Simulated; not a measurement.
# CsHgN3O6, r2SCAN: a self-consistent calculation at fixed positions

Program: an electronic-structure code (development build), plane waves with its own PAW datasets. The cell matches entry 1010350 of the Crystallography Open Database, at 1.030 times its volume per atom.

## Input

Lengths are in Å, energies in eV and positions fractional. Keys for the starting density, mixing and convergence are left out.

```yaml
crystal:
  lattice:
    - [5.528529, 0.0, 0.0]
    - [0.0, 5.528529, 0.0]
    - [0.0, 0.0, 5.528529]
  atoms:
    - { symbol: Cs, position: [0.0, 0.0, 0.0] }
    - { symbol: Hg, position: [0.5, 0.5, 0.5] }
    - { symbol: "N", position: [0.0, 0.5, 0.5] }
    - { symbol: "N", position: [0.5, 0.0, 0.5] }
    - { symbol: "N", position: [0.5, 0.5, 0.0] }
    - { symbol: O, position: [0.0, 0.24, 0.5] }
    - { symbol: O, position: [0.0, 0.76, 0.5] }
    - { symbol: O, position: [0.5, 0.0, 0.24] }
    - { symbol: O, position: [0.5, 0.0, 0.76] }
    - { symbol: O, position: [0.24, 0.5, 0.0] }
    - { symbol: O, position: [0.76, 0.5, 0.0] }
kpoints:
  mp_grid: { grid: [3, 3, 3], shift: [0.5, 0.5, 0.5] }
magnetization:
  spin_polarized: false
scf:
  occupations: { method: fermi_dirac }
  lower_state_search: "off"
hamiltonian:
  pseudopotentials: { kind: paw }
  xc: r2scan
basis:
  ecutwfc: 500
```

## Result

- Free energy: -24053.6930 eV per cell, -2186.6994 eV per atom (its zero depends on the PAW datasets)
- Energy extrapolated to zero smearing: -24053.4440 eV per cell
- Valence electrons: 80
- k-points at the start of the run: 4
- Spin: not polarised

Electrons near each atom are the smooth valence density's integral over a sphere (radii in Å: Cs 1.40, Hg 1.40, N 1.02, O 0.95). The spheres may overlap, only waves up to 11 Å⁻¹ are summed, and the values aren't ionic charges.

| Atom | Electrons |
|---|---|
| Cs 1 | 6.71 |
| Hg 2 | 18.45 |
| N 3 | 4.90 |
| N 4 | 4.90 |
| N 5 | 4.90 |
| O 6 | 5.51 |
| O 7 | 5.51 |
| O 8 | 5.51 |
| O 9 | 5.51 |
| O 10 | 5.51 |
| O 11 | 5.51 |

Long-wave Fourier components of the smooth valence density, as its integral over the cell times exp(-iG·r), in electrons:

| h k l | d, Å | Re | Im |
|---|---|---|---|
| 0 0 1 | 5.529 | -14.5 | 0.00 |
| 0 1 0 | 5.529 | -14.5 | 0.00 |
| 1 0 0 | 5.529 | -14.5 | 0.00 |
| 0 1 1 | 3.909 | 5.95 | 0.00 |
| 0 1 -1 | 3.909 | 5.95 | 0.00 |
| 1 0 1 | 3.909 | 5.95 | 0.00 |
| 1 0 -1 | 3.909 | 5.95 | 0.00 |
| 1 1 0 | 3.909 | 5.95 | 0.00 |
| 1 -1 0 | 3.909 | 5.95 | 0.00 |
| 1 1 1 | 3.192 | -1.78 | 0.00 |
| 1 1 -1 | 3.192 | -1.78 | 0.00 |
| 1 -1 1 | 3.192 | -1.78 | 0.00 |
| 1 -1 -1 | 3.192 | -1.78 | 0.00 |
| 0 0 2 | 2.764 | 30.6 | 0.00 |

This state isn't known to be the ground state.
